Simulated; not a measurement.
# Pb2Sb2Cl2O4, PBE with spin-orbit coupling: a self-consistent calculation at fixed positions

Program: an electronic-structure code (development build), plane waves with its own PAW datasets. The cell is a known structure type with other elements put in, at an estimated volume. It was generated, and needn't be a real material.

## Input

Lengths are in Å, energies in eV and positions fractional. Keys for the starting density, mixing and convergence are left out.

```yaml
crystal:
  lattice:
    - [-5.582443, 0.0, 0.0]
    - [0.0, -5.530855, 0.0]
    - [2.791221, 0.0, 6.163306]
  atoms:
    - { symbol: Pb, position: [0.385, 0.75, 0.77] }
    - { symbol: Pb, position: [0.615, 0.25, 0.23] }
    - { symbol: Sb, position: [0.09, 0.75, 0.18] }
    - { symbol: Sb, position: [0.91, 0.25, 0.82] }
    - { symbol: Cl, position: [0.75, 0.75, 0.5] }
    - { symbol: Cl, position: [0.25, 0.25, 0.5] }
    - { symbol: O, position: [0.75, 0.0, 0.0] }
    - { symbol: O, position: [0.25, 0.5, 0.0] }
    - { symbol: O, position: [0.25, 0.0, 0.0] }
    - { symbol: O, position: [0.75, 0.5, 0.0] }
kpoints:
  mp_grid: { grid: [4, 3, 3], shift: [0.0, 0.5, 0.5] }
magnetization:
  noncollinear: true
  spin_orbit: true
scf:
  occupations: { method: gaussian, width: 0.0486 }
hamiltonian:
  pseudopotentials: { kind: paw_fr }
  xc: pbe
total_charge: -1
basis:
  ecutwfc: 420
```

## Result

- Free energy: -41284.1762 eV per cell, -4128.4176 eV per atom (its zero depends on the PAW datasets)
- Energy extrapolated to zero smearing: -41284.1724 eV per cell
- Valence electrons: 97
- k-points at the start of the run: 14
- Spin: spinor wavefunctions, with every site's spin moment under 0.01 μB

Electrons near each atom are the smooth valence density's integral over a sphere (radii in Å: Pb 1.40, Sb 1.40, Cl 1.28, O 0.95). The spheres may overlap, only waves up to 11 Å⁻¹ are summed, and the values aren't ionic charges.

| Atom | Electrons |
|---|---|
| Pb 1 | 11.96 |
| Pb 2 | 11.96 |
| Sb 3 | 12.96 |
| Sb 4 | 12.96 |
| Cl 5 | 6.22 |
| Cl 6 | 6.22 |
| O 7 | 5.62 |
| O 8 | 5.62 |
| O 9 | 5.62 |
| O 10 | 5.62 |

Long-wave Fourier components of the smooth valence density, as its integral over the cell times exp(-iG·r), in electrons:

| h k l | d, Å | Re | Im |
|---|---|---|---|
| 0 0 1 | 6.163 | 24.2 | 0.00 |
| 1 0 0 | 5.085 | 3.89 | 0.00 |
| 1 0 -1 | 5.085 | 3.89 | 0.00 |
| 0 1 1 | 4.116 | 0.43 | 0.00 |
| 0 1 -1 | 4.116 | -0.43 | 0.00 |
| 1 1 0 | 3.744 | 14.0 | 0.00 |
| 1 1 -1 | 3.744 | -14.0 | 0.00 |
| 1 -1 0 | 3.744 | -14.0 | 0.00 |
| 1 -1 -1 | 3.744 | 14.0 | 0.00 |
| 1 0 -2 | 3.309 | 6.79 | 0.00 |
| 1 0 1 | 3.309 | 6.78 | 0.00 |
| 0 0 2 | 3.082 | -0.75 | 0.00 |
| 1 1 -2 | 2.840 | -34.7 | 0.00 |
| 1 -1 -2 | 2.840 | 34.7 | 0.00 |

This state isn't known to be the ground state.
